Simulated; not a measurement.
# Br2Bi4Y2O8Zn4Ag4F12, r2SCAN: a self-consistent calculation at fixed positions

Program: an electronic-structure code (development build), plane waves with its own PAW datasets. The cell is a stack of two films. It was generated, and needn't be a real material.

## Input

Lengths are in Å, energies in eV and positions fractional. Keys for the starting density, mixing and convergence are left out.

```yaml
crystal:
  lattice:
    - [3.869446, 0.004459, 0.015958]
    - [0.004459, 3.864725, 0.006096]
    - [0.141082, 0.053896, 34.22458]
  atoms:
    - { symbol: Br, position: [0.514345, 0.786754, 0.027028] }
    - { symbol: Br, position: [0.481074, 0.80461, 0.298348] }
    - { symbol: Bi, position: [0.029651, 0.262202, 0.087828] }
    - { symbol: Bi, position: [0.982938, 0.32188, 0.350904] }
    - { symbol: Bi, position: [0.012743, 0.304443, 0.231834] }
    - { symbol: Bi, position: [0.008343, 0.302718, 0.498175] }
    - { symbol: "Y", position: [0.528104, 0.802942, 0.159368] }
    - { symbol: "Y", position: [0.532335, 0.854173, 0.421064] }
    - { symbol: O, position: [0.992959, 0.793948, 0.122092] }
    - { symbol: O, position: [0.008567, 0.814107, 0.381733] }
    - { symbol: O, position: [0.534979, 0.34494, 0.119013] }
    - { symbol: O, position: [0.495352, 0.286009, 0.377379] }
    - { symbol: O, position: [0.053534, 0.763623, 0.20288] }
    - { symbol: O, position: [0.975234, 0.812657, 0.466171] }
    - { symbol: O, position: [0.478114, 0.3148, 0.200207] }
    - { symbol: O, position: [0.50538, 0.328989, 0.462708] }
    - { symbol: Zn, position: [0.170968, 0.717462, 0.556078] }
    - { symbol: Zn, position: [0.20527, 0.723248, 0.663407] }
    - { symbol: Zn, position: [0.237987, 0.748751, 0.781066] }
    - { symbol: Zn, position: [0.193996, 0.760635, 0.892229] }
    - { symbol: Ag, position: [0.686278, 0.205982, 0.612443] }
    - { symbol: Ag, position: [0.674784, 0.262308, 0.721139] }
    - { symbol: Ag, position: [0.698424, 0.250748, 0.84319] }
    - { symbol: Ag, position: [0.696319, 0.239036, 0.956663] }
    - { symbol: F, position: [0.668115, 0.755259, 0.555817] }
    - { symbol: F, position: [0.708096, 0.730235, 0.671701] }
    - { symbol: F, position: [0.691811, 0.716201, 0.782685] }
    - { symbol: F, position: [0.735963, 0.70847, 0.90204] }
    - { symbol: F, position: [0.160142, 0.253514, 0.553775] }
    - { symbol: F, position: [0.188239, 0.213448, 0.670807] }
    - { symbol: F, position: [0.189604, 0.250676, 0.783039] }
    - { symbol: F, position: [0.188575, 0.247069, 0.901139] }
    - { symbol: F, position: [0.234775, 0.731902, 0.613129] }
    - { symbol: F, position: [0.20326, 0.718366, 0.721147] }
    - { symbol: F, position: [0.199475, 0.708367, 0.840416] }
    - { symbol: F, position: [0.152205, 0.710378, 0.957894] }
kpoints:
  mp_grid: { grid: [5, 5, 1], shift: [0.0, 0.0, 0.0] }
magnetization:
  spin_polarized: false
scf:
  occupations: { method: fermi_dirac }
  lower_state_search: "off"
hamiltonian:
  pseudopotentials: { kind: paw }
  xc: r2scan
basis:
  ecutwfc: 500
```

## Result

- Free energy: -120943.8642 eV per cell, -3359.5518 eV per atom (its zero depends on the PAW datasets)
- Energy extrapolated to zero smearing: -120943.7890 eV per cell
- Valence electrons: 352
- k-points at the start of the run: 13
- Spin: not polarised

Electrons near each atom are the smooth valence density's integral over a sphere (radii in Å: Br 1.40, Bi 1.40, Y 1.40, O 0.95, Zn 1.40, Ag 1.40, F 0.96). The spheres may overlap, only waves up to 11 Å⁻¹ are summed, and the values aren't ionic charges.

| Atom | Electrons |
|---|---|
| Br 1 | 6.00 |
| Br 2 | 6.14 |
| Bi 3 | 12.70 |
| Bi 4 | 12.85 |
| Bi 5 | 12.87 |
| Bi 6 | 12.99 |
| Y 7 | 8.93 |
| Y 8 | 8.88 |
| O 9 | 5.76 |
| O 10 | 5.77 |
| O 11 | 5.74 |
| O 12 | 5.80 |
| O 13 | 5.78 |
| O 14 | 5.71 |
| O 15 | 5.76 |
| O 16 | 5.70 |
| Zn 17 | 12.23 |
| Zn 18 | 12.72 |
| Zn 19 | 12.21 |
| Zn 20 | 12.42 |
| Ag 21 | 17.78 |
| Ag 22 | 17.75 |
| Ag 23 | 17.71 |
| Ag 24 | 17.66 |
| F 25 | 6.77 |
| F 26 | 6.78 |
| F 27 | 6.80 |
| F 28 | 6.78 |
| F 29 | 6.90 |
| F 30 | 6.78 |
| F 31 | 6.76 |
| F 32 | 6.76 |
| F 33 | 6.84 |
| F 34 | 6.76 |
| F 35 | 6.80 |
| F 36 | 6.65 |

Long-wave Fourier components of the smooth valence density, as its integral over the cell times exp(-iG·r), in electrons:

| h k l | d, Å | Re | Im |
|---|---|---|---|
| 0 0 1 | 34.224 | -12.8 | 55.7 |
| 0 0 2 | 17.112 | -11.1 | -4.34 |
| 0 0 3 | 11.408 | -17.2 | 11.8 |
| 0 0 4 | 8.556 | -29.7 | 19.8 |
| 0 0 5 | 6.845 | -1.18 | 17.9 |
| 0 0 6 | 5.704 | -8.55 | -6.79 |
| 0 0 7 | 4.889 | -21.7 | 18.3 |
| 0 0 8 | 4.278 | 1.36 | 31.7 |
| 1 0 0 | 3.869 | 16.7 | -3.08 |
| 0 1 0 | 3.865 | -11.7 | -13.2 |
| 1 0 1 | 3.848 | -4.48 | -3.72 |
| 0 1 1 | 3.842 | -12.4 | -4.08 |
| 1 0 -1 | 3.841 | -9.55 | 19.0 |
| 0 1 -1 | 3.839 | 9.89 | -2.04 |

This state isn't known to be the ground state.
